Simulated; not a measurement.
# V2O8Tm2, r2SCAN +U: a self-consistent calculation at fixed positions

Program: an electronic-structure code (development build), plane waves with its own PAW datasets. The cell matches entry 1527819 of the Crystallography Open Database, at 1.019 times its volume per atom.

## Input

Lengths are in Å, energies in eV and positions fractional. Keys for the starting density, mixing and convergence are left out.

```yaml
crystal:
  lattice:
    - [-3.52200052, 3.52200052, 3.11948618]
    - [3.52200052, -3.52200052, 3.11948618]
    - [3.52200052, 3.52200052, -3.11948618]
  symmetry: { detect: false, time_reversal: true }
  atoms:
    - { symbol: V, position: [0.5, 0.5, 0.0], spin: 2.0 }
    - { symbol: V, position: [0.25, 0.75, 0.5], spin: 2.0 }
    - { symbol: O, position: [0.54, 0.35, 0.19] }
    - { symbol: O, position: [0.1, 0.41, 0.31] }
    - { symbol: O, position: [0.16, 0.35, 0.81] }
    - { symbol: O, position: [0.1, 0.79, 0.69] }
    - { symbol: O, position: [0.21, 0.9, 0.31] }
    - { symbol: O, position: [0.65, 0.46, 0.81] }
    - { symbol: O, position: [0.59, 0.9, 0.69] }
    - { symbol: O, position: [0.65, 0.84, 0.19] }
    - { symbol: Tm, position: [0.0, 0.0, 0.0], spin: 2.0 }
    - { symbol: Tm, position: [0.75, 0.25, 0.5], spin: 2.0 }
kpoints:
  mp_grid: { grid: [4, 4, 4], shift: [0.5, 0.5, 0.5] }
magnetization:
  spin_polarized: true
scf:
  occupations: { method: fermi_dirac }
  lower_state_search: standard
hamiltonian:
  pseudopotentials: { kind: paw }
  xc: r2scan
  hubbard:
    projectors: all-electron-ortho-atomic
    sites:
      - { species: Tm, l: f, u: 4.57, j: 0.91 }
      - { species: V, l: d, u: 1.88, j: 0.63 }
basis:
  ecutwfc: 500
```

## Result

- Free energy: -36242.2728 eV per cell, -3020.1894 eV per atom (its zero depends on the PAW datasets)
- Energy extrapolated to zero smearing: -36242.2728 eV per cell
- Valence electrons: 120
- k-points at the start of the run: 32
- Spin: collinear
- Total spin moment of the cell: about 0.0 μB

Electrons near each atom are the smooth valence density's integral over a sphere (radii in Å: V 1.40, O 0.95, Tm 1.40). The spheres may overlap, only waves up to 11 Å⁻¹ are summed, and the values aren't ionic charges. The spin moments are the program's own, from other spheres that don't overlap.

| Atom | Electrons | Spin moment, μB |
|---|---|---|
| V 1 | 16.07 | 0.00 |
| V 2 | 16.07 | 0.00 |
| O 3 | 5.85 | 0.00 |
| O 4 | 5.85 | 0.00 |
| O 5 | 5.85 | 0.00 |
| O 6 | 5.85 | 0.00 |
| O 7 | 5.85 | 0.00 |
| O 8 | 5.85 | 0.00 |
| O 9 | 5.85 | 0.00 |
| O 10 | 5.85 | 0.00 |
| Tm 11 | 20.65 | -1.99 |
| Tm 12 | 20.65 | 1.99 |

Long-wave Fourier components of the smooth valence density, as its integral over the cell times exp(-iG·r), in electrons:

| h k l | d, Å | Re | Im |
|---|---|---|---|
| 0 1 0 | 4.670 | 5.35 | -5.35 |
| 0 1 -1 | 4.670 | 5.35 | 5.35 |
| 1 0 0 | 4.670 | 5.35 | 5.35 |
| 1 0 -1 | 4.670 | 5.35 | -5.35 |
| 1 -1 1 | 3.522 | 57.0 | 0.00 |
| 1 -1 -1 | 3.522 | 57.0 | 0.00 |
| 0 1 1 | 2.812 | 1.34 | 1.33 |
| 0 1 -2 | 2.812 | 1.33 | -1.34 |
| 1 0 1 | 2.812 | 1.33 | -1.34 |
| 1 0 -2 | 2.812 | 1.34 | 1.33 |
| 1 -2 0 | 2.812 | 1.34 | -1.33 |
| 1 -2 1 | 2.812 | 1.33 | 1.34 |
| 2 -1 0 | 2.812 | 1.33 | -1.34 |
| 2 -1 -1 | 2.812 | 1.34 | 1.33 |

This state isn't known to be the ground state. An open f shell has many self-consistent states, and a run often ends in a higher one.
